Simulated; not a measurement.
# InKRb2F6HgN2Cl2, r2SCAN: a self-consistent calculation at fixed positions

Program: an electronic-structure code (development build), plane waves with its own PAW datasets. The cell is a stack of two films. It was generated, and needn't be a real material.

## Input

Lengths are in Å, energies in eV and positions fractional. Keys for the starting density, mixing and convergence are left out.

```yaml
crystal:
  lattice:
    - [6.05834, 0.03242, 0.069788]
    - [0.03586, 6.559608, -0.012599]
    - [0.098716, -0.016112, 8.308353]
  atoms:
    - { symbol: In, position: [0.499894, 0.000975, 0.421266] }
    - { symbol: K, position: [0.974186, 0.500808, 0.414498] }
    - { symbol: Rb, position: [0.009205, 0.008721, 0.154235] }
    - { symbol: Rb, position: [0.510362, 0.48258, 0.147265] }
    - { symbol: F, position: [0.743299, 0.800105, 0.425224] }
    - { symbol: F, position: [0.288664, 0.732372, 0.425086] }
    - { symbol: F, position: [0.24222, 0.190316, 0.425689] }
    - { symbol: F, position: [0.670546, 0.224238, 0.412929] }
    - { symbol: F, position: [0.477823, 0.000145, 0.202139] }
    - { symbol: F, position: [0.005586, 0.497878, 0.121809] }
    - { symbol: Hg, position: [0.975856, 0.507144, 0.751676] }
    - { symbol: "N", position: [0.728073, 0.689829, 0.864261] }
    - { symbol: "N", position: [0.215488, 0.328442, 0.674922] }
    - { symbol: Cl, position: [0.216793, 0.832251, 0.672424] }
    - { symbol: Cl, position: [0.710835, 0.186297, 0.869386] }
kpoints:
  mp_grid: { grid: [3, 3, 2], shift: [0.5, 0.5, 0.0] }
magnetization:
  spin_polarized: false
scf:
  occupations: { method: fermi_dirac }
  lower_state_search: "off"
hamiltonian:
  pseudopotentials: { kind: paw }
  xc: r2scan
basis:
  ecutwfc: 500
```

## Result

- Free energy: -35329.2952 eV per cell, -2355.2863 eV per atom (its zero depends on the PAW datasets)
- Energy extrapolated to zero smearing: -35329.1105 eV per cell
- Valence electrons: 126
- k-points at the start of the run: 10
- Spin: not polarised

Electrons near each atom are the smooth valence density's integral over a sphere (radii in Å: In 1.40, K 1.40, Rb 1.40, F 0.96, Hg 1.40, N 1.02, Cl 1.28). The spheres may overlap, only waves up to 11 Å⁻¹ are summed, and the values aren't ionic charges.

| Atom | Electrons |
|---|---|
| In 1 | 12.50 |
| K 2 | 7.96 |
| Rb 3 | 7.44 |
| Rb 4 | 7.45 |
| F 5 | 6.76 |
| F 6 | 6.68 |
| F 7 | 6.71 |
| F 8 | 6.84 |
| F 9 | 6.83 |
| F 10 | 6.65 |
| Hg 11 | 18.77 |
| N 12 | 4.25 |
| N 13 | 4.34 |
| Cl 14 | 6.04 |
| Cl 15 | 6.05 |

Long-wave Fourier components of the smooth valence density, as its integral over the cell times exp(-iG·r), in electrons:

| h k l | d, Å | Re | Im |
|---|---|---|---|
| 0 0 1 | 8.307 | -22.7 | -10.0 |
| 0 1 0 | 6.559 | -7.86 | -0.50 |
| 1 0 0 | 6.057 | 9.20 | 2.33 |
| 0 1 -1 | 5.158 | -8.13 | 18.5 |
| 0 1 1 | 5.138 | -12.4 | -23.3 |
| 1 0 1 | 4.949 | 6.01 | 31.7 |
| 1 0 -1 | 4.840 | 8.88 | -11.3 |
| 1 1 0 | 4.474 | -31.7 | -0.96 |
| 1 -1 0 | 4.426 | -34.0 | -6.46 |
| 0 0 2 | 4.153 | -7.66 | 15.2 |
| 1 1 1 | 3.963 | 14.8 | -5.84 |
| 1 -1 1 | 3.939 | 13.9 | -6.21 |
| 1 1 -1 | 3.915 | 12.7 | 4.67 |
| 1 -1 -1 | 3.874 | 10.5 | 6.42 |

This state isn't known to be the ground state.
